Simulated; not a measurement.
# LuO, r2SCAN with spin-orbit coupling: a self-consistent calculation at fixed positions

Program: an electronic-structure code (development build), plane waves with its own PAW datasets. The cell is a known structure type with other elements put in, at an estimated volume. It was generated, and needn't be a real material.

## Input

Lengths are in Å, energies in eV and positions fractional. Keys for the starting density, mixing and convergence are left out.

```yaml
crystal:
  lattice:
    - [0.0, 2.420274, 2.420274]
    - [2.420274, 0.0, 2.420274]
    - [2.420274, 2.420274, 0.0]
  atoms:
    - { symbol: Lu, position: [0.0, 0.0, 0.0] }
    - { symbol: O, position: [0.5, 0.5, 0.5] }
kpoints:
  mp_grid: { grid: [6, 6, 6], shift: [0.0, 0.0, 0.0] }
magnetization:
  noncollinear: true
  spin_orbit: true
scf:
  occupations: { method: fermi_dirac, width: 0.082 }
hamiltonian:
  pseudopotentials: { kind: paw_fr }
  xc: r2scan
basis:
  ecutwfc: 500
```

## Result

- Free energy: -15290.4360 eV per cell, -7645.2180 eV per atom (its zero depends on the PAW datasets)
- Energy extrapolated to zero smearing: -15290.4290 eV per cell
- Valence electrons: 31
- k-points at the start of the run: 16
- Spin: spinor wavefunctions, with every site's spin moment under 0.01 μB

Electrons near each atom are the smooth valence density's integral over a sphere (radii in Å: Lu 1.40, O 0.95). The spheres may overlap, only waves up to 11 Å⁻¹ are summed, and the values aren't ionic charges.

| Atom | Electrons |
|---|---|
| Lu 1 | 22.98 |
| O 2 | 5.68 |

Long-wave Fourier components of the smooth valence density, as the integral over the cell of the density times exp(-iG·r), in electrons:

| h k l | d, Å | Re | Im |
|---|---|---|---|
| 0 0 1 | 2.795 | 12.2 | 0.00 |
| 0 1 0 | 2.795 | 12.2 | 0.00 |
| 1 0 0 | 2.795 | 12.2 | 0.00 |
| 1 1 1 | 2.795 | 12.2 | 0.00 |
| 0 1 1 | 2.420 | 18.7 | 0.00 |
| 1 0 1 | 2.420 | 18.7 | 0.00 |
| 1 1 0 | 2.420 | 18.7 | 0.00 |
| 0 1 -1 | 1.711 | 12.8 | 0.00 |
| 1 0 -1 | 1.711 | 12.8 | 0.00 |
| 1 1 2 | 1.711 | 12.8 | 0.00 |
| 1 2 1 | 1.711 | 12.8 | 0.00 |
| 1 -1 0 | 1.711 | 12.8 | 0.00 |
| 2 1 1 | 1.711 | 12.8 | 0.00 |
| 0 1 2 | 1.460 | 6.52 | 0.00 |

This state isn't known to be the ground state.
